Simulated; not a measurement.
# Sr2F12Pb2, r2SCAN: a self-consistent calculation at fixed positions

Program: an electronic-structure code (development build), plane waves with its own PAW datasets. The cell is strained, with displaced atoms. It was generated, and needn't be a real material.

## Input

Lengths are in Å, energies in eV and positions fractional. Keys for the starting density, mixing and convergence are left out.

```yaml
crystal:
  lattice:
    - [5.253453, 0.063512, -0.044656]
    - [0.063512, 4.94687, 0.014055]
    - [-0.076797, 0.024171, 8.646097]
  atoms:
    - { symbol: Sr, position: [0.00329, 0.000232, 0.030705] }
    - { symbol: Sr, position: [0.997747, 0.000652, 0.482734] }
    - { symbol: F, position: [0.20683, 0.189338, 0.247769] }
    - { symbol: F, position: [0.784905, 0.213733, 0.743837] }
    - { symbol: F, position: [0.790065, 0.82406, 0.239803] }
    - { symbol: F, position: [0.165101, 0.791473, 0.750903] }
    - { symbol: F, position: [0.799897, 0.833723, 0.762809] }
    - { symbol: F, position: [0.178601, 0.7972, 0.259795] }
    - { symbol: F, position: [0.195465, 0.242924, 0.738035] }
    - { symbol: F, position: [0.811611, 0.197994, 0.246759] }
    - { symbol: F, position: [0.994974, 0.512179, 0.510461] }
    - { symbol: F, position: [0.485281, 0.030915, 0.991683] }
    - { symbol: F, position: [0.467144, 0.511932, 0.985775] }
    - { symbol: F, position: [0.506018, 0.505773, 0.513076] }
    - { symbol: Pb, position: [0.511377, 0.51808, 0.247] }
    - { symbol: Pb, position: [0.508839, 0.518305, 0.746767] }
kpoints:
  mp_grid: { grid: [4, 4, 2], shift: [0.5, 0.5, 0.5] }
magnetization:
  spin_polarized: false
scf:
  occupations: { method: fermi_dirac }
  lower_state_search: "off"
hamiltonian:
  pseudopotentials: { kind: paw }
  xc: r2scan
basis:
  ecutwfc: 500
```

## Result

- Free energy: -40671.3480 eV per cell, -2541.9593 eV per atom (its zero depends on the PAW datasets)
- Energy extrapolated to zero smearing: -40671.2674 eV per cell
- Valence electrons: 132
- k-points at the start of the run: 16
- Spin: not polarised

Electrons near each atom are the smooth valence density's integral over a sphere (radii in Å: Sr 1.40, F 0.96, Pb 1.40). The spheres may overlap, only waves up to 11 Å⁻¹ are summed, and the values aren't ionic charges.

| Atom | Electrons |
|---|---|
| Sr 1 | 8.06 |
| Sr 2 | 8.03 |
| F 3 | 6.72 |
| F 4 | 6.71 |
| F 5 | 6.76 |
| F 6 | 6.67 |
| F 7 | 6.68 |
| F 8 | 6.75 |
| F 9 | 6.68 |
| F 10 | 6.75 |
| F 11 | 6.70 |
| F 12 | 6.67 |
| F 13 | 6.73 |
| F 14 | 6.75 |
| Pb 15 | 11.81 |
| Pb 16 | 12.05 |

Long-wave Fourier components of the smooth valence density, as the integral over the cell of the density times exp(-iG·r), in electrons:

| h k l | d, Å | Re | Im |
|---|---|---|---|
| 0 0 1 | 8.645 | -0.07 | -0.59 |
| 1 0 0 | 5.252 | -2.10 | 0.66 |
| 0 1 0 | 4.946 | -3.81 | 1.14 |
| 1 0 -1 | 4.524 | -12.8 | 1.60 |
| 1 0 1 | 4.454 | -13.4 | -3.83 |
| 0 0 2 | 4.322 | -32.3 | -2.68 |
| 0 1 1 | 4.304 | 13.8 | -6.11 |
| 0 1 -1 | 4.282 | 12.5 | 5.13 |
| 1 1 0 | 3.646 | 32.9 | 2.74 |
| 1 -1 0 | 3.556 | 32.7 | 1.90 |
| 1 1 -1 | 3.369 | 2.33 | 3.69 |
| 1 0 -2 | 3.366 | -0.95 | -1.46 |
| 1 1 1 | 3.350 | -3.87 | 0.32 |
| 1 0 2 | 3.309 | -0.05 | -4.77 |

This state isn't known to be the ground state.
